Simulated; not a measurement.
# RuSr2H6, r2SCAN: a self-consistent calculation at fixed positions

Program: an electronic-structure code (development build), plane waves with its own PAW datasets. The cell matches entry 1541263 of the Crystallography Open Database, at 1.033 times its volume per atom.

## Input

Lengths are in Å, energies in eV and positions fractional. Keys for the starting density, mixing and convergence are left out.

```yaml
crystal:
  lattice:
    - [0.0, 3.84092523, 3.84092523]
    - [3.84092523, 0.0, 3.84092523]
    - [3.84092523, 3.84092523, 0.0]
  atoms:
    - { symbol: Ru, position: [0.0, 0.0, 0.0] }
    - { symbol: Sr, position: [0.25, 0.25, 0.25] }
    - { symbol: Sr, position: [0.75, 0.75, 0.75] }
    - { symbol: H, position: [0.777, 0.223, 0.223] }
    - { symbol: H, position: [0.223, 0.777, 0.223] }
    - { symbol: H, position: [0.223, 0.777, 0.777] }
    - { symbol: H, position: [0.777, 0.223, 0.777] }
    - { symbol: H, position: [0.223, 0.223, 0.777] }
    - { symbol: H, position: [0.777, 0.777, 0.223] }
kpoints:
  mp_grid: { grid: [4, 4, 4], shift: [0.0, 0.0, 0.0] }
magnetization:
  spin_polarized: false
scf:
  occupations: { method: fermi_dirac }
  lower_state_search: "off"
hamiltonian:
  pseudopotentials: { kind: paw }
  xc: r2scan
basis:
  ecutwfc: 500
```

## Result

- Free energy: -13102.9046 eV per cell, -1455.8783 eV per atom (its zero depends on the PAW datasets)
- Energy extrapolated to zero smearing: -13102.9046 eV per cell
- Valence electrons: 42
- k-points at the start of the run: 8
- Spin: not polarised

Electrons near each atom are the smooth valence density's integral over a sphere (radii in Å: Ru 1.40, Sr 1.40, H 0.66). The spheres may overlap, only waves up to 11 Å⁻¹ are summed, and the values aren't ionic charges.

| Atom | Electrons |
|---|---|
| Ru 1 | 15.66 |
| Sr 2 | 8.00 |
| Sr 3 | 8.00 |
| H 4 | 0.70 |
| H 5 | 0.70 |
| H 6 | 0.70 |
| H 7 | 0.70 |
| H 8 | 0.70 |
| H 9 | 0.70 |

Long-wave Fourier components of the smooth valence density, as its integral over the cell times exp(-iG·r), in electrons:

| h k l | d, Å | Re | Im |
|---|---|---|---|
| 0 1 0 | 4.435 | 13.6 | 0.00 |
| 1 0 0 | 4.435 | 13.6 | 0.00 |
| 1 1 1 | 4.435 | 13.6 | 0.00 |
| 0 0 1 | 4.435 | 13.6 | 0.00 |
| 0 1 1 | 3.841 | 1.63 | 0.00 |
| 1 0 1 | 3.841 | 1.63 | 0.00 |
| 1 1 0 | 3.841 | 1.63 | 0.00 |
| 1 -1 0 | 2.716 | 15.7 | 0.00 |
| 0 1 -1 | 2.716 | 15.7 | 0.00 |
| 1 0 -1 | 2.716 | 15.7 | 0.00 |
| 1 2 1 | 2.716 | 15.7 | 0.00 |
| 2 1 1 | 2.716 | 15.7 | 0.00 |
| 1 1 2 | 2.716 | 15.7 | 0.00 |
| 0 1 2 | 2.316 | 6.85 | 0.00 |

This state isn't known to be the ground state.
